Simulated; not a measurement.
# O3TiLa, LC-ωPBE: a self-consistent calculation at fixed positions

Program: an electronic-structure code (development build), plane waves with its own PAW datasets. The cell matches entry 4124868 of the Crystallography Open Database, at 1.008 times its volume per atom.

## Input

Lengths are in Å, energies in eV and positions fractional. Keys for the starting density, mixing and convergence are left out.

```yaml
crystal:
  lattice:
    - [3.931056, 0.0, 0.0]
    - [0.0, 3.931056, 0.0]
    - [0.0, 0.0, 3.931056]
  atoms:
    - { symbol: O, position: [0.5, 0.5, 0.0] }
    - { symbol: O, position: [0.0, 0.5, 0.5] }
    - { symbol: O, position: [0.5, 0.0, 0.5] }
    - { symbol: Ti, position: [0.5, 0.5, 0.5], spin: 1.0 }
    - { symbol: La, position: [0.0, 0.0, 0.0] }
kpoints:
  mp_grid: { grid: [5, 5, 5], shift: [0, 0, 0] }
magnetization:
  spin_polarized: true
scf:
  occupations: { method: fermi_dirac, width: 0.0124 }
hamiltonian:
  pseudopotentials: { kind: paw }
  xc: lc_wpbe
basis:
  ecutwfc: 420
```

## Result

- Free energy: -10460.8147 eV per cell, -2092.1629 eV per atom (its zero depends on the PAW datasets)
- Energy extrapolated to zero smearing: -10460.8147 eV per cell
- Valence electrons: 41
- k-points at the start of the run: 10
- Spin: collinear
- Total spin moment of the cell: about 1.0 μB

Electrons near each atom are the smooth valence density's integral over a sphere (radii in Å: O 0.95, Ti 1.40, La 1.40). The spheres may overlap, only waves up to 11 Å⁻¹ are summed, and the values aren't ionic charges. The spin moments are the program's own, from other spheres that don't overlap.

| Atom | Electrons | Spin moment, μB |
|---|---|---|
| O 1 | 5.80 | 0.02 |
| O 2 | 5.80 | 0.01 |
| O 3 | 5.80 | 0.01 |
| Ti 4 | 12.13 | 0.67 |
| La 5 | 7.96 | 0.01 |

Long-wave Fourier components of the smooth valence density, as its integral over the cell times exp(-iG·r), in electrons:

| h k l | d, Å | Re | Im |
|---|---|---|---|
| 0 0 1 | 3.931 | -8.14 | 0.00 |
| 0 1 0 | 3.931 | -8.17 | 0.00 |
| 1 0 0 | 3.931 | -8.17 | 0.00 |
| 0 1 1 | 2.780 | 5.98 | 0.00 |
| 0 1 -1 | 2.780 | 5.84 | 0.00 |
| 1 0 1 | 2.780 | 5.84 | 0.00 |
| 1 0 -1 | 2.780 | 5.98 | 0.00 |
| 1 1 0 | 2.780 | 6.01 | 0.00 |
| 1 -1 0 | 2.780 | 5.83 | 0.00 |
| 1 1 1 | 2.270 | 7.30 | 0.00 |
| 1 1 -1 | 2.270 | 7.30 | 0.00 |
| 1 -1 1 | 2.270 | 7.46 | 0.00 |
| 1 -1 -1 | 2.270 | 7.33 | 0.00 |
| 0 0 2 | 1.966 | 14.9 | 0.00 |

This state isn't known to be the ground state. A hybrid can settle in a wrong state on a partly filled d or f shell, so these values are doubtful.
